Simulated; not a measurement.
# Cu5Tb, PBE +U: a self-consistent calculation at fixed positions

Program: an electronic-structure code (development build), plane waves with its own PAW datasets. The cell matches entry 2106138 of the Crystallography Open Database, at 0.999 times its volume per atom.

## Input

Lengths are in Å, energies in eV and positions fractional. Keys for the starting density, mixing and convergence are left out.

```yaml
crystal:
  lattice:
    - [5.02830607, 0.0, 0.0]
    - [-2.51415304, 4.35464302, 0.0]
    - [0.0, 0.0, 4.08862263]
  atoms:
    - { symbol: Cu, position: [0.5, 0.0, 0.5], spin: 1.0 }
    - { symbol: Cu, position: [0.5, 0.5, 0.5], spin: -1.0 }
    - { symbol: Cu, position: [0.0, 0.5, 0.5], spin: 1.0 }
    - { symbol: Tb, position: [0.0, 0.0, 0.0], spin: -6.0 }
    - { symbol: Cu, position: [0.3333, 0.6667, 0.0], spin: 1.0 }
    - { symbol: Cu, position: [0.6666, 0.3333, 0.0], spin: -1.0 }
kpoints:
  mp_grid: { grid: [4, 4, 5], shift: [0.0, 0.0, 0.5] }
magnetization:
  spin_polarized: true
scf:
  occupations: { method: cold, width: 0.0657 }
hamiltonian:
  pseudopotentials: { kind: paw }
  xc: pbe
  hubbard:
    projectors: all-electron-ortho-atomic
    sites:
      - { species: Cu, l: d, u_eff: 3.66 }
      - { species: Tb, l: f, u_eff: 5.75 }
basis:
  ecutwfc: 420
```

## Result

- Free energy: -43068.2441 eV per cell, -7178.0407 eV per atom (its zero depends on the PAW datasets)
- Energy extrapolated to zero smearing: -43068.2443 eV per cell
- Valence electrons: 114
- k-points at the start of the run: 30
- Spin: collinear
- Total spin moment of the cell: about -7.1 μB

Electrons near each atom are the smooth valence density's integral over a sphere (radii in Å: Cu 1.40, Tb 1.40). The spheres may overlap, only waves up to 11 Å⁻¹ are summed, and the values aren't ionic charges. The spin moments are the program's own, from other spheres that don't overlap.

| Atom | Electrons | Spin moment, μB |
|---|---|---|
| Cu 1 | 18.82 | -0.06 |
| Cu 2 | 18.82 | -0.07 |
| Cu 3 | 18.82 | -0.07 |
| Tb 4 | 16.65 | -6.20 |
| Cu 5 | 18.75 | -0.05 |
| Cu 6 | 18.75 | -0.05 |

Long-wave Fourier components of the smooth valence density, as its integral over the cell times exp(-iG·r), in electrons:

| h k l | d, Å | Re | Im |
|---|---|---|---|
| 0 1 0 | 4.355 | -18.8 | 0.00 |
| 1 -1 0 | 4.355 | -18.8 | -0.01 |
| 1 0 0 | 4.355 | -18.8 | -0.01 |
| 0 0 1 | 4.089 | -2.33 | 0.00 |
| 0 1 1 | 2.981 | 11.4 | 0.00 |
| 0 1 -1 | 2.981 | 11.4 | 0.00 |
| 1 -1 1 | 2.981 | 11.4 | 0.00 |
| 1 -1 -1 | 2.981 | 11.4 | 0.00 |
| 1 0 1 | 2.981 | 11.4 | 0.00 |
| 1 0 -1 | 2.981 | 11.4 | 0.00 |
| 1 -2 0 | 2.514 | 23.1 | 0.01 |
| 1 1 0 | 2.514 | 23.1 | 0.01 |
| 2 -1 0 | 2.514 | 23.1 | 0.02 |
| 0 2 0 | 2.177 | 32.6 | 0.00 |

This state isn't known to be the ground state. An open f shell has many self-consistent states, and a run often ends in a higher one.
